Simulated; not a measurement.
# Cl8, PBE: a self-consistent calculation at fixed positions

Program: an electronic-structure code (development build), plane waves with its own PAW datasets. The cell is a slab in vacuum. It was generated, and needn't be a real material.

## Input

Lengths are in Å, energies in eV and positions fractional. Keys for the starting density, mixing and convergence are left out.

```yaml
crystal:
  lattice:
    - [7.264789, 0.0, 0.0]
    - [-0.292798, -4.310516, 0.0]
    - [0.0, 0.0, 16.750652]
  atoms:
    - { symbol: Cl, position: [0.924433, 0.17067, 0.324228] }
    - { symbol: Cl, position: [0.457621, 0.714762, 0.189399] }
    - { symbol: Cl, position: [0.148563, 0.178276, 0.19064] }
    - { symbol: Cl, position: [0.804794, 0.647486, 0.210956] }
    - { symbol: Cl, position: [0.57755, 0.243634, 0.0904] }
    - { symbol: Cl, position: [0.157179, 0.692499, 0.327917] }
    - { symbol: Cl, position: [0.500083, 0.214943, 0.291595] }
    - { symbol: Cl, position: [0.225457, 0.690274, 0.039341] }
kpoints:
  mp_grid: { grid: [3, 4, 1], shift: [0.5, 0.0, 0.0] }
magnetization:
  spin_polarized: false
scf:
  occupations: { method: fermi_dirac }
  lower_state_search: "off"
hamiltonian:
  pseudopotentials: { kind: paw }
  xc: pbe
basis:
  ecutwfc: 420
```

## Result

- Free energy: -8628.9691 eV per cell, -1078.6211 eV per atom (its zero depends on the PAW datasets)
- Energy extrapolated to zero smearing: -8628.6834 eV per cell
- Valence electrons: 56
- k-points at the start of the run: 7
- Spin: not polarised

Electrons near each atom are the smooth valence density's integral over a sphere (radii in Å: Cl 1.28). The spheres may overlap, only waves up to 11 Å⁻¹ are summed, and the values aren't ionic charges.

| Atom | Electrons |
|---|---|
| Cl 1 | 5.86 |
| Cl 2 | 5.81 |
| Cl 3 | 5.88 |
| Cl 4 | 5.89 |
| Cl 5 | 5.88 |
| Cl 6 | 5.89 |
| Cl 7 | 5.91 |
| Cl 8 | 5.87 |

Long-wave Fourier components of the smooth valence density, as its integral over the cell times exp(-iG·r), in electrons:

| h k l | d, Å | Re | Im |
|---|---|---|---|
| 0 0 1 | 16.751 | 11.1 | -43.4 |
| 0 0 2 | 8.375 | -19.3 | -6.93 |
| 1 0 0 | 7.248 | -1.93 | -6.35 |
| 1 0 1 | 6.652 | -8.69 | -2.47 |
| 1 0 -1 | 6.652 | -3.89 | -4.02 |
| 0 0 3 | 5.584 | 4.64 | 5.02 |
| 1 0 2 | 5.481 | -1.39 | 5.28 |
| 1 0 -2 | 5.481 | -1.42 | -11.3 |
| 1 0 3 | 4.423 | 2.94 | -2.36 |
| 1 0 -3 | 4.423 | 7.37 | -6.16 |
| 0 1 0 | 4.311 | -1.79 | -0.67 |
| 0 0 4 | 4.188 | 2.05 | -7.37 |
| 0 1 1 | 4.175 | -4.25 | 2.88 |
| 0 1 -1 | 4.175 | -0.48 | 1.76 |

This state isn't known to be the ground state.
